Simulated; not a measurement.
# Cl10Pa2, a composed functional: a self-consistent calculation at fixed positions

Program: an electronic-structure code (development build), plane waves with its own PAW datasets. The cell is strained, with displaced atoms. It was generated, and needn't be a real material.

## Input

Lengths are in Å, energies in eV and positions fractional. Keys for the starting density, mixing and convergence are left out.

```yaml
crystal:
  lattice:
    - [4.035631, 5.764292, 0.040718]
    - [4.028395, -5.75921, 0.0905]
    - [2.113544, 0.036766, -8.106107]
  atoms:
    - { symbol: Cl, position: [0.283093, 0.6956, 0.775161] }
    - { symbol: Cl, position: [0.711658, 0.30511, 0.244844] }
    - { symbol: Cl, position: [0.370808, 0.25874, 0.677142] }
    - { symbol: Cl, position: [0.748089, 0.619362, 0.821026] }
    - { symbol: Cl, position: [0.597226, 0.742212, 0.334382] }
    - { symbol: Cl, position: [0.25729, 0.350091, 0.184397] }
    - { symbol: Cl, position: [0.098469, 0.874645, 0.460925] }
    - { symbol: Cl, position: [0.141542, 0.878406, 0.058002] }
    - { symbol: Cl, position: [0.866028, 0.12994, 0.567341] }
    - { symbol: Cl, position: [0.872093, 0.111971, 0.954176] }
    - { symbol: Pa, position: [0.081416, 0.934455, 0.752156] }
    - { symbol: Pa, position: [0.91681, 0.084892, 0.239279] }
kpoints:
  mp_grid: { grid: [3, 3, 3], shift: [0.5, 0.0, 0.5] }
magnetization:
  spin_polarized: false
scf:
  occupations: { method: fermi_dirac }
  lower_state_search: "off"
hamiltonian:
  pseudopotentials: { kind: paw }
  xc: { exchange: r2scan, correlation: pbe }
basis:
  ecutwfc: 500
```

## Result

- Free energy: -38171.5715 eV per cell, -3180.9643 eV per atom (its zero depends on the PAW datasets)
- Energy extrapolated to zero smearing: -38171.5715 eV per cell
- Valence electrons: 96
- k-points at the start of the run: 14
- Spin: not polarised

Electrons near each atom are the smooth valence density's integral over a sphere (radii in Å: Cl 1.28, Pa 1.40). The spheres may overlap, only waves up to 11 Å⁻¹ are summed, and the values aren't ionic charges.

| Atom | Electrons |
|---|---|
| Cl 1 | 6.25 |
| Cl 2 | 6.29 |
| Cl 3 | 6.30 |
| Cl 4 | 6.24 |
| Cl 5 | 6.22 |
| Cl 6 | 6.30 |
| Cl 7 | 6.33 |
| Cl 8 | 6.28 |
| Cl 9 | 6.26 |
| Cl 10 | 6.38 |
| Pa 11 | 9.67 |
| Pa 12 | 9.68 |

Long-wave Fourier components of the smooth valence density, as its integral over the cell times exp(-iG·r), in electrons:

| h k l | d, Å | Re | Im |
|---|---|---|---|
| 0 0 1 | 8.139 | 1.36 | 0.73 |
| 0 1 0 | 6.483 | 22.2 | -1.52 |
| 1 0 0 | 6.477 | 21.9 | -0.19 |
| 1 -1 0 | 5.762 | 17.4 | 0.39 |
| 1 0 1 | 5.650 | 14.6 | 0.23 |
| 0 1 1 | 5.620 | -13.8 | 0.12 |
| 1 -1 1 | 4.722 | 12.7 | 0.66 |
| 1 -1 -1 | 4.683 | -14.8 | -0.83 |
| 0 1 -1 | 4.656 | 8.35 | -0.18 |
| 1 0 -1 | 4.636 | -6.43 | -2.13 |
| 0 0 2 | 4.070 | -19.7 | -0.97 |
| 1 1 0 | 3.918 | 28.3 | -1.10 |
| 1 1 1 | 3.910 | -0.10 | -0.56 |
| 1 0 2 | 3.807 | -5.09 | -1.53 |

This state isn't known to be the ground state.
